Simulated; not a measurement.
# LaF3, r2SCAN: a self-consistent calculation at fixed positions

Program: an electronic-structure code (development build), plane waves with its own PAW datasets. The system is an isolated atom, molecule or cluster in a periodic box.

## Input

Lengths are in Å, energies in eV and positions fractional. Keys for the starting density, mixing and convergence are left out.

```yaml
crystal:
  lattice:
    - [10.263532, 0.0, 0.0]
    - [0.0, 11.59066, 0.0]
    - [0.0, 0.0, 11.769364]
  atoms:
    - { symbol: La, position: [0.559838274, 0.540791684, 0.466653515], spin: 2.0 }
    - { symbol: F, position: [0.441903316, 0.474439072, 0.650720102], spin: 0.0 }
    - { symbol: F, position: [0.383186803, 0.644435008, 0.349279898], spin: 0.0 }
    - { symbol: F, position: [0.616813197, 0.355564992, 0.355102783], spin: 0.0 }
kpoints:
  mp_grid: { grid: [1, 1, 1], shift: [0.0, 0.0, 0.0] }
magnetization:
  spin_polarized: true
scf:
  occupations: { method: fermi_dirac }
hamiltonian:
  pseudopotentials: { kind: paw }
  xc: r2scan
basis:
  ecutwfc: 500
```

## Result

- Free energy: -8695.3893 eV per cell, -2173.8473 eV per atom (its zero depends on the PAW datasets)
- Energy extrapolated to zero smearing: -8695.3893 eV per cell
- Valence electrons: 32
- k-points at the start of the run: 1
- Spin: collinear, with every site's spin moment under 0.01 μB

Electrons near each atom are the smooth valence density's integral over a sphere (radii in Å: La 1.40, F 0.96). The spheres may overlap, only waves up to 11 Å⁻¹ are summed, and the values aren't ionic charges.

| Atom | Electrons |
|---|---|
| La 1 | 7.89 |
| F 2 | 6.61 |
| F 3 | 6.61 |
| F 4 | 6.61 |

Long-wave Fourier components of the smooth valence density, as its integral over the cell times exp(-iG·r), in electrons:

| h k l | d, Å | Re | Im |
|---|---|---|---|
| 0 0 1 | 11.769 | -21.8 | -7.68 |
| 0 1 0 | 11.591 | -24.9 | 0.99 |
| 1 0 0 | 10.264 | -25.9 | 0.48 |
| 0 1 1 | 8.258 | 18.9 | 1.85 |
| 0 1 -1 | 8.258 | 15.8 | -4.18 |
| 1 0 1 | 7.735 | 20.4 | 3.18 |
| 1 0 -1 | 7.735 | 15.2 | -6.18 |
| 1 1 0 | 7.684 | 27.1 | -1.18 |
| 1 -1 0 | 7.684 | 14.1 | 0.52 |
| 1 1 1 | 6.434 | -21.9 | -5.14 |
| 1 1 -1 | 6.434 | -14.2 | 9.75 |
| 1 -1 1 | 6.434 | -12.1 | 5.04 |
| 1 -1 -1 | 6.434 | -9.68 | -4.56 |
| 0 0 2 | 5.885 | 0.63 | 9.76 |

This state isn't known to be the ground state.
